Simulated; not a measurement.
# Ir2B2Ta, a composed functional: a self-consistent calculation at fixed positions

Program: an electronic-structure code (development build), plane waves with its own PAW datasets. The cell is a known structure type with other elements put in, at an estimated volume. It was generated, and needn't be a real material.

## Input

Lengths are in Å, energies in eV and positions fractional. Keys for the starting density, mixing and convergence are left out.

```yaml
crystal:
  lattice:
    - [0.0, 3.006345, 0.0]
    - [3.006345, 0.0, 0.0]
    - [1.503172, 1.503172, -6.402497]
  atoms:
    - { symbol: Ir, position: [0.37347, 0.37347, 0.25306] }
    - { symbol: Ir, position: [0.62653, 0.62653, 0.74694] }
    - { symbol: B, position: [0.75, 0.25, 0.5] }
    - { symbol: B, position: [0.25, 0.75, 0.5] }
    - { symbol: Ta, position: [0.0, 0.0, 0.0] }
kpoints:
  mp_grid: { grid: [4, 4, 2], shift: [0, 0, 0] }
magnetization:
  spin_polarized: false
scf:
  occupations: { method: fermi_dirac }
hamiltonian:
  pseudopotentials: { kind: paw }
  xc: { exchange: pbesol, correlation: pbesol, exx: { coeff: 0.309 } }
basis:
  ecutwfc: 420
```

## Result

The hybrid ran on the mesh above. Its free energy and density were then corrected to a 6×6×3 mesh, by adding the change that a PBEsol run showed between the two meshes.

- Free energy: -33844.6386 eV per cell, -6768.9277 eV per atom (its zero depends on the PAW datasets)
- Valence electrons: 53
- k-points at the start of the run: 14
- Spin: not polarised

Electrons near each atom are the smooth valence density's integral over a sphere (radii in Å: Ir 1.40, B 1.15, Ta 1.40). The spheres may overlap, only waves up to 11 Å⁻¹ are summed, and the values aren't ionic charges.

| Atom | Electrons |
|---|---|
| Ir 1 | 16.58 |
| Ir 2 | 16.58 |
| B 3 | 3.12 |
| B 4 | 3.12 |
| Ta 5 | 11.61 |

Long-wave Fourier components of the smooth valence density, as its integral over the cell times exp(-iG·r), in electrons:

| h k l | d, Å | Re | Im |
|---|---|---|---|
| 0 0 1 | 6.402 | 5.44 | 0.00 |
| 0 0 2 | 3.201 | -11.2 | 0.00 |
| 0 1 1 | 2.927 | -7.21 | 0.00 |
| 1 0 1 | 2.927 | -7.21 | 0.00 |
| 0 1 0 | 2.927 | -7.21 | 0.00 |
| 1 0 0 | 2.927 | -7.21 | 0.00 |
| 0 1 2 | 2.458 | 16.4 | 0.00 |
| 0 1 -1 | 2.458 | 16.4 | 0.00 |
| 1 0 2 | 2.458 | 16.4 | 0.00 |
| 1 0 -1 | 2.458 | 16.4 | 0.00 |
| 0 0 3 | 2.134 | 3.73 | 0.00 |
| 1 1 1 | 2.126 | 15.1 | 0.00 |
| 1 -1 0 | 2.126 | 15.2 | 0.00 |
| 1 -1 1 | 2.018 | 4.11 | 0.00 |

This state isn't known to be the ground state.
